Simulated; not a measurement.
# Lu4Ni2S8, PBE: a self-consistent calculation at fixed positions

Program: an electronic-structure code (development build), plane waves with its own PAW datasets. The cell is a known structure type with other elements put in, then strained and with its atoms displaced. It was generated, and needn't be a real material.

## Input

Lengths are in Å, energies in eV and positions fractional. Keys for the starting density, mixing and convergence are left out.

```yaml
crystal:
  lattice:
    - [-0.177632, 5.442125, 5.278189]
    - [5.023601, -0.080688, 5.181244]
    - [5.101281, 5.422862, -0.158368]
  atoms:
    - { symbol: Lu, position: [0.613997, 0.636194, 0.624188] }
    - { symbol: Lu, position: [0.126687, 0.640963, 0.617326] }
    - { symbol: Lu, position: [0.638388, 0.627242, 0.104634] }
    - { symbol: Lu, position: [0.621629, 0.123394, 0.633584] }
    - { symbol: Ni, position: [0.990114, 0.998096, 0.012859] }
    - { symbol: Ni, position: [0.24626, 0.261639, 0.236693] }
    - { symbol: S, position: [0.391643, 0.397646, 0.381536] }
    - { symbol: S, position: [0.405544, 0.864106, 0.867068] }
    - { symbol: S, position: [0.376148, 0.392131, 0.862822] }
    - { symbol: S, position: [0.853132, 0.406314, 0.866938] }
    - { symbol: S, position: [0.865912, 0.365625, 0.385806] }
    - { symbol: S, position: [0.866564, 0.869822, 0.872106] }
    - { symbol: S, position: [0.393702, 0.850024, 0.377467] }
    - { symbol: S, position: [0.878462, 0.865943, 0.396741] }
kpoints:
  mp_grid: { grid: [3, 3, 3], shift: [0.0, 0.0, 0.0] }
magnetization:
  spin_polarized: false
scf:
  occupations: { method: fermi_dirac }
  lower_state_search: "off"
hamiltonian:
  pseudopotentials: { kind: paw }
  xc: pbe
basis:
  ecutwfc: 420
```

## Result

- Free energy: -77842.6988 eV per cell, -5560.1928 eV per atom (its zero depends on the PAW datasets)
- Energy extrapolated to zero smearing: -77842.4564 eV per cell
- Valence electrons: 184
- k-points at the start of the run: 14
- Spin: not polarised

Electrons near each atom are the smooth valence density's integral over a sphere (radii in Å: Lu 1.40, Ni 1.38, S 1.32). The spheres may overlap, only waves up to 11 Å⁻¹ are summed, and the values aren't ionic charges.

| Atom | Electrons |
|---|---|
| Lu 1 | 23.15 |
| Lu 2 | 23.11 |
| Lu 3 | 23.21 |
| Lu 4 | 23.09 |
| Ni 5 | 17.19 |
| Ni 6 | 17.21 |
| S 7 | 5.48 |
| S 8 | 5.54 |
| S 9 | 5.48 |
| S 10 | 5.50 |
| S 11 | 5.41 |
| S 12 | 5.53 |
| S 13 | 5.49 |
| S 14 | 5.49 |

Long-wave Fourier components of the smooth valence density, as its integral over the cell times exp(-iG·r), in electrons:

| h k l | d, Å | Re | Im |
|---|---|---|---|
| 1 0 0 | 6.244 | -17.1 | 18.1 |
| 0 0 1 | 6.212 | -13.3 | 17.5 |
| 0 1 0 | 6.083 | -15.4 | 20.7 |
| 1 1 1 | 5.963 | -18.6 | -16.0 |
| 1 0 1 | 5.472 | -1.86 | -2.07 |
| 1 1 0 | 5.304 | 0.54 | 1.80 |
| 0 1 1 | 5.146 | -4.50 | -1.35 |
| 0 1 -1 | 3.832 | 29.7 | -3.31 |
| 1 0 -1 | 3.787 | 29.9 | 9.31 |
| 2 1 1 | 3.785 | 30.1 | 1.56 |
| 1 -1 0 | 3.785 | 29.8 | 2.63 |
| 1 1 2 | 3.713 | 29.7 | -3.03 |
| 1 2 1 | 3.606 | 29.3 | -1.01 |
| 2 0 1 | 3.294 | 33.4 | 40.7 |

This state isn't known to be the ground state.
